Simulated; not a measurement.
# TbRh2Si2, r2SCAN: a self-consistent calculation at fixed positions

Program: an electronic-structure code (development build), plane waves with its own PAW datasets. The cell is a slab in vacuum. It was generated, and needn't be a real material.

## Input

Lengths are in Å, energies in eV and positions fractional. Keys for the starting density, mixing and convergence are left out.

```yaml
crystal:
  lattice:
    - [5.601131, 0.0, 0.0]
    - [1.450435, -3.836975, 0.0]
    - [0.0, 0.0, 14.842151]
  atoms:
    - { symbol: Tb, position: [0.031756, 0.971477, 0.035749], spin: 6.0 }
    - { symbol: Rh, position: [0.729374, 0.135942, 0.22033], spin: 1.0 }
    - { symbol: Rh, position: [0.603475, 0.703209, 0.091936], spin: 1.0 }
    - { symbol: Si, position: [0.380856, 0.32621, 0.127389] }
    - { symbol: Si, position: [0.942733, 0.536673, 0.186258] }
kpoints:
  mp_grid: { grid: [4, 5, 1], shift: [0.5, 0.0, 0.0] }
magnetization:
  spin_polarized: true
scf:
  occupations: { method: gaussian, width: 0.0125 }
hamiltonian:
  pseudopotentials: { kind: paw }
  xc: r2scan
basis:
  ecutwfc: 500
```

## Result

- Free energy: -24065.5463 eV per cell, -4813.1093 eV per atom (its zero depends on the PAW datasets)
- Energy extrapolated to zero smearing: -24065.5463 eV per cell
- Valence electrons: 61
- k-points at the start of the run: 10
- Spin: collinear
- Total spin moment of the cell: about 6.0 μB

Electrons near each atom are the smooth valence density's integral over a sphere (radii in Å: Tb 1.40, Rh 1.40, Si 1.40). The spheres may overlap, only waves up to 11 Å⁻¹ are summed, and the values aren't ionic charges. The spin moments are the program's own, from other spheres that don't overlap.

| Atom | Electrons | Spin moment, μB |
|---|---|---|
| Tb 1 | 16.63 | 5.92 |
| Rh 2 | 16.35 | -0.02 |
| Rh 3 | 16.46 | -0.04 |
| Si 4 | 3.65 | -0.01 |
| Si 5 | 3.69 | -0.01 |

Long-wave Fourier components of the smooth valence density, as its integral over the cell times exp(-iG·r), in electrons:

| h k l | d, Å | Re | Im |
|---|---|---|---|
| 0 0 1 | 14.842 | 39.1 | -35.9 |
| 0 0 2 | 7.421 | 4.76 | -33.2 |
| 1 0 0 | 5.239 | 2.15 | 19.2 |
| 0 0 3 | 4.947 | -2.18 | -12.5 |
| 1 0 1 | 4.941 | 21.5 | 9.82 |
| 1 0 -1 | 4.941 | -13.3 | 2.46 |
| 1 0 2 | 4.280 | 18.5 | -7.73 |
| 1 0 -2 | 4.280 | -1.77 | -16.3 |
| 0 1 0 | 3.837 | 15.2 | 3.93 |
| 1 1 0 | 3.802 | 15.0 | -1.30 |
| 0 1 1 | 3.715 | 7.06 | 2.72 |
| 0 1 -1 | 3.715 | 12.7 | 16.6 |
| 0 0 4 | 3.711 | 7.16 | -9.40 |
| 1 1 1 | 3.683 | 13.3 | -14.1 |

This state isn't known to be the ground state. An open f shell has many self-consistent states, and a run often ends in a higher one.
